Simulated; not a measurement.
# K2Ag8As6, r2SCAN: a self-consistent calculation at fixed positions

Program: an electronic-structure code (development build), plane waves with its own PAW datasets. The cell is a slab in vacuum. It was generated, and needn't be a real material.

## Input

Lengths are in Å, energies in eV and positions fractional. Keys for the starting density, mixing and convergence are left out.

```yaml
crystal:
  lattice:
    - [11.892132, 0.0, 0.0]
    - [-0.000722, -4.294964, 0.0]
    - [0.0, 0.0, 17.355565]
  atoms:
    - { symbol: K, position: [0.523423, 0.343587, 0.058102] }
    - { symbol: K, position: [0.566267, 0.837716, 0.26572] }
    - { symbol: Ag, position: [0.271692, 0.840084, 0.010985] }
    - { symbol: Ag, position: [0.34377, 0.344393, 0.233296] }
    - { symbol: Ag, position: [0.759882, 0.891992, 0.102889] }
    - { symbol: Ag, position: [0.841677, 0.376082, 0.295538] }
    - { symbol: Ag, position: [0.954464, 0.363996, 0.13543] }
    - { symbol: Ag, position: [0.021427, 0.827402, 0.34772] }
    - { symbol: Ag, position: [0.137776, 0.866944, 0.178497] }
    - { symbol: Ag, position: [0.206473, 0.349985, 0.389944] }
    - { symbol: As, position: [0.727703, 0.315886, 0.183338] }
    - { symbol: As, position: [0.799045, 0.807736, 0.387325] }
    - { symbol: As, position: [0.372343, 0.899585, 0.161219] }
    - { symbol: As, position: [0.433323, 0.354276, 0.364295] }
    - { symbol: As, position: [0.002581, 0.874327, 0.06238] }
    - { symbol: As, position: [0.090136, 0.359438, 0.269023] }
kpoints:
  mp_grid: { grid: [2, 4, 1], shift: [0.0, 0.0, 0.0] }
magnetization:
  spin_polarized: false
scf:
  occupations: { method: fermi_dirac }
  lower_state_search: "off"
hamiltonian:
  pseudopotentials: { kind: paw }
  xc: r2scan
basis:
  ecutwfc: 500
```

## Result

- Free energy: -93096.0713 eV per cell, -5818.5045 eV per atom (its zero depends on the PAW datasets)
- Energy extrapolated to zero smearing: -93095.8492 eV per cell
- Valence electrons: 260
- k-points at the start of the run: 6
- Spin: not polarised

Electrons near each atom are the smooth valence density's integral over a sphere (radii in Å: K 1.40, Ag 1.40, As 1.40). The spheres may overlap, only waves up to 11 Å⁻¹ are summed, and the values aren't ionic charges.

| Atom | Electrons |
|---|---|
| K 1 | 7.84 |
| K 2 | 7.91 |
| Ag 3 | 17.83 |
| Ag 4 | 18.21 |
| Ag 5 | 18.07 |
| Ag 6 | 18.12 |
| Ag 7 | 18.07 |
| Ag 8 | 18.00 |
| Ag 9 | 18.03 |
| Ag 10 | 17.95 |
| As 11 | 14.18 |
| As 12 | 13.76 |
| As 13 | 14.09 |
| As 14 | 13.80 |
| As 15 | 13.91 |
| As 16 | 14.01 |

Long-wave Fourier components of the smooth valence density, as its integral over the cell times exp(-iG·r), in electrons:

| h k l | d, Å | Re | Im |
|---|---|---|---|
| 0 0 1 | 17.356 | 37.6 | -186 |
| 1 0 0 | 11.892 | 41.0 | -20.2 |
| 1 0 1 | 9.810 | -6.33 | -33.0 |
| 1 0 -1 | 9.810 | 9.09 | 29.1 |
| 0 0 2 | 8.678 | -47.3 | -16.9 |
| 1 0 2 | 7.010 | 5.15 | -1.97 |
| 1 0 -2 | 7.010 | -19.2 | -2.90 |
| 2 0 0 | 5.946 | -17.2 | 24.3 |
| 0 0 3 | 5.785 | 19.2 | -32.4 |
| 2 0 1 | 5.625 | 12.6 | 10.5 |
| 2 0 -1 | 5.625 | -20.2 | -1.76 |
| 1 0 3 | 5.202 | 22.0 | -26.7 |
| 1 0 -3 | 5.202 | -5.72 | 5.17 |
| 2 0 2 | 4.905 | -6.06 | -0.80 |

This state isn't known to be the ground state.
